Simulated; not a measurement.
# IBr6K2, PBE: a self-consistent calculation at fixed positions

Program: an electronic-structure code (development build), plane waves with its own PAW datasets. The cell is disordered. It was generated, and needn't be a real material.

## Input

Lengths are in Å, energies in eV and positions fractional. Keys for the starting density, mixing and convergence are left out.

```yaml
crystal:
  lattice:
    - [7.346701, 0.252696, 1.069907]
    - [0.631812, 6.547241, -1.058217]
    - [-0.438625, 0.6766, 6.87406]
  atoms:
    - { symbol: I, position: [0.249055, 0.812299, 0.102148] }
    - { symbol: Br, position: [0.090165, 0.931147, 0.708785] }
    - { symbol: Br, position: [0.801149, 0.258026, 0.636182] }
    - { symbol: Br, position: [0.673997, 0.794492, 0.000286] }
    - { symbol: Br, position: [0.174423, 0.491904, 0.410801] }
    - { symbol: Br, position: [0.016874, 0.53014, 0.862119] }
    - { symbol: Br, position: [0.401276, 0.355985, 0.74869] }
    - { symbol: K, position: [0.675969, 0.302851, 0.154544] }
    - { symbol: K, position: [0.556751, 0.833039, 0.516309] }
kpoints:
  mp_grid: { grid: [3, 3, 3], shift: [0.5, 0.5, 0.5] }
magnetization:
  spin_polarized: false
scf:
  occupations: { method: fermi_dirac }
  lower_state_search: "off"
hamiltonian:
  pseudopotentials: { kind: paw }
  xc: pbe
basis:
  ecutwfc: 420
```

## Result

- Free energy: -27291.4856 eV per cell, -3032.3873 eV per atom (its zero depends on the PAW datasets)
- Energy extrapolated to zero smearing: -27291.3668 eV per cell
- Valence electrons: 77
- k-points at the start of the run: 14
- Spin: not polarised

Electrons near each atom are the smooth valence density's integral over a sphere (radii in Å: I 1.40, Br 1.40, K 1.40). The spheres may overlap, only waves up to 11 Å⁻¹ are summed, and the values aren't ionic charges.

| Atom | Electrons |
|---|---|
| I 1 | 14.89 |
| Br 2 | 5.89 |
| Br 3 | 5.91 |
| Br 4 | 5.96 |
| Br 5 | 5.89 |
| Br 6 | 5.86 |
| Br 7 | 5.90 |
| K 8 | 7.78 |
| K 9 | 7.78 |

Long-wave Fourier components of the smooth valence density, as its integral over the cell times exp(-iG·r), in electrons:

| h k l | d, Å | Re | Im |
|---|---|---|---|
| 1 0 0 | 7.357 | -2.59 | -7.42 |
| 0 0 1 | 6.876 | 8.12 | 2.95 |
| 0 1 0 | 6.606 | -1.52 | 11.7 |
| 1 0 1 | 5.270 | -2.09 | 1.48 |
| 1 1 0 | 5.210 | 12.0 | -1.12 |
| 0 1 -1 | 4.959 | -5.48 | 9.85 |
| 1 0 -1 | 4.809 | 4.92 | -9.57 |
| 1 -1 0 | 4.665 | -18.6 | -0.08 |
| 0 1 1 | 4.590 | 7.14 | 7.83 |
| 1 1 1 | 4.161 | 5.34 | -8.49 |
| 1 1 -1 | 4.145 | 12.0 | 5.54 |
| 1 -1 1 | 4.080 | -7.38 | -1.48 |
| 2 0 0 | 3.679 | -11.8 | -13.3 |
| 1 -1 -1 | 3.674 | -5.18 | -22.5 |

This state isn't known to be the ground state.
